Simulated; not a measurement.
# Cu3SbS4, r2SCAN: a self-consistent calculation at fixed positions

Program: an electronic-structure code (development build), plane waves with its own PAW datasets. The cell is strained, with displaced atoms. It was generated, and needn't be a real material.

## Input

Lengths are in Å, energies in eV and positions fractional. Keys for the starting density, mixing and convergence are left out.

```yaml
crystal:
  lattice:
    - [0.045727, 5.380489, -0.038822]
    - [5.295531, 0.045727, 0.023694]
    - [2.64697, 2.751873, -5.496358]
  atoms:
    - { symbol: Cu, position: [0.490957, 0.501884, 0.996762] }
    - { symbol: Cu, position: [0.760164, 0.251349, 0.499546] }
    - { symbol: Cu, position: [0.258367, 0.767302, 0.485187] }
    - { symbol: Sb, position: [0.004549, 0.003907, 0.993513] }
    - { symbol: S, position: [0.37491, 0.402326, 0.731191] }
    - { symbol: S, position: [0.60925, 0.123357, 0.260009] }
    - { symbol: S, position: [0.875005, 0.879882, 0.734156] }
    - { symbol: S, position: [0.131391, 0.601187, 0.281985] }
kpoints:
  mp_grid: { grid: [4, 4, 4], shift: [0.5, 0.0, 0.0] }
magnetization:
  spin_polarized: false
scf:
  occupations: { method: fermi_dirac }
  lower_state_search: "off"
hamiltonian:
  pseudopotentials: { kind: paw }
  xc: r2scan
basis:
  ecutwfc: 500
```

## Result

- Free energy: -30018.4217 eV per cell, -3752.3027 eV per atom (its zero depends on the PAW datasets)
- Energy extrapolated to zero smearing: -30018.3981 eV per cell
- Valence electrons: 96
- k-points at the start of the run: 32
- Spin: not polarised

Electrons near each atom are the smooth valence density's integral over a sphere (radii in Å: Cu 1.40, Sb 1.40, S 1.32). The spheres may overlap, only waves up to 11 Å⁻¹ are summed, and the values aren't ionic charges.

| Atom | Electrons |
|---|---|
| Cu 1 | 18.64 |
| Cu 2 | 18.77 |
| Cu 3 | 18.99 |
| Sb 4 | 13.16 |
| S 5 | 5.45 |
| S 6 | 5.49 |
| S 7 | 5.47 |
| S 8 | 5.46 |

Long-wave Fourier components of the smooth valence density, as the integral over the cell of the density times exp(-iG·r), in electrons:

| h k l | d, Å | Re | Im |
|---|---|---|---|
| 0 0 1 | 5.488 | -7.25 | -0.77 |
| 1 0 1 | 4.858 | -7.67 | -0.15 |
| 1 0 0 | 4.803 | -5.48 | -1.74 |
| 0 1 0 | 4.786 | -4.39 | -0.17 |
| 0 1 1 | 4.752 | -5.84 | -0.32 |
| 1 1 1 | 3.807 | -5.64 | 2.89 |
| 1 -1 0 | 3.741 | -5.67 | 2.11 |
| 1 1 2 | 3.133 | 53.3 | -10.2 |
| 1 1 0 | 3.122 | 53.2 | 7.84 |
| 1 -1 1 | 3.115 | 53.1 | 13.9 |
| 1 -1 -1 | 3.068 | 53.4 | -11.9 |
| 1 0 2 | 3.046 | -2.17 | -0.21 |
| 0 1 -1 | 3.023 | -7.73 | 0.04 |
| 1 0 -1 | 3.005 | -4.76 | -1.26 |

This state isn't known to be the ground state.
